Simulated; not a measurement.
# Cu, r2SCAN: a self-consistent calculation at fixed positions

Program: an electronic-structure code (development build), plane waves with its own PAW datasets. The system is an isolated atom, molecule or cluster in a periodic box.

## Input

Lengths are in Å, energies in eV and positions fractional. Keys for the starting density, mixing and convergence are left out.

```yaml
crystal:
  lattice:
    - [10.578271, 0.0, 0.0]
    - [0.0, 9.616358, 0.0]
    - [0.0, 0.0, 8.314179]
  atoms:
    - { symbol: Cu, position: [0.540803, 0.339792, 0.257914] }
kpoints:
  mp_grid: { grid: [1, 1, 1], shift: [0.0, 0.0, 0.0] }
magnetization:
  spin_polarized: false
scf:
  occupations: { method: fermi_dirac }
  lower_state_search: "off"
hamiltonian:
  pseudopotentials: { kind: paw }
  xc: r2scan
basis:
  ecutwfc: 500
```

## Result

- Free energy: -6627.0460 eV per cell, -6627.0460 eV per atom (its zero depends on the PAW datasets)
- Energy extrapolated to zero smearing: -6626.9710 eV per cell
- Valence electrons: 19
- k-points at the start of the run: 1
- Spin: not polarised

Electrons near each atom are the smooth valence density's integral over a sphere (radii in Å: Cu 1.40). The spheres may overlap, only waves up to 11 Å⁻¹ are summed, and the values aren't ionic charges.

| Atom | Electrons |
|---|---|
| Cu 1 | 17.91 |

Long-wave Fourier components of the smooth valence density, as its integral over the cell times exp(-iG·r), in electrons:

| h k l | d, Å | Re | Im |
|---|---|---|---|
| 1 0 0 | 10.578 | -17.9 | 4.69 |
| 0 1 0 | 9.616 | -9.84 | -15.6 |
| 0 0 1 | 8.314 | -0.91 | -18.2 |
| 1 1 0 | 7.116 | 13.1 | 12.2 |
| 1 -1 0 | 7.116 | 5.44 | -17.1 |
| 1 0 1 | 6.537 | 5.36 | 16.9 |
| 1 0 -1 | 6.537 | -3.65 | -17.4 |
| 0 1 1 | 6.289 | -14.5 | 10.2 |
| 0 1 -1 | 6.289 | 15.4 | -8.71 |
| 1 1 1 | 5.406 | 11.2 | -13.2 |
| 1 1 -1 | 5.406 | -12.4 | 12.1 |
| 1 -1 1 | 5.406 | -16.7 | -4.41 |
| 1 -1 -1 | 5.406 | 16.2 | 6.05 |
| 2 0 0 | 5.289 | 15.0 | -8.45 |

This state isn't known to be the ground state.
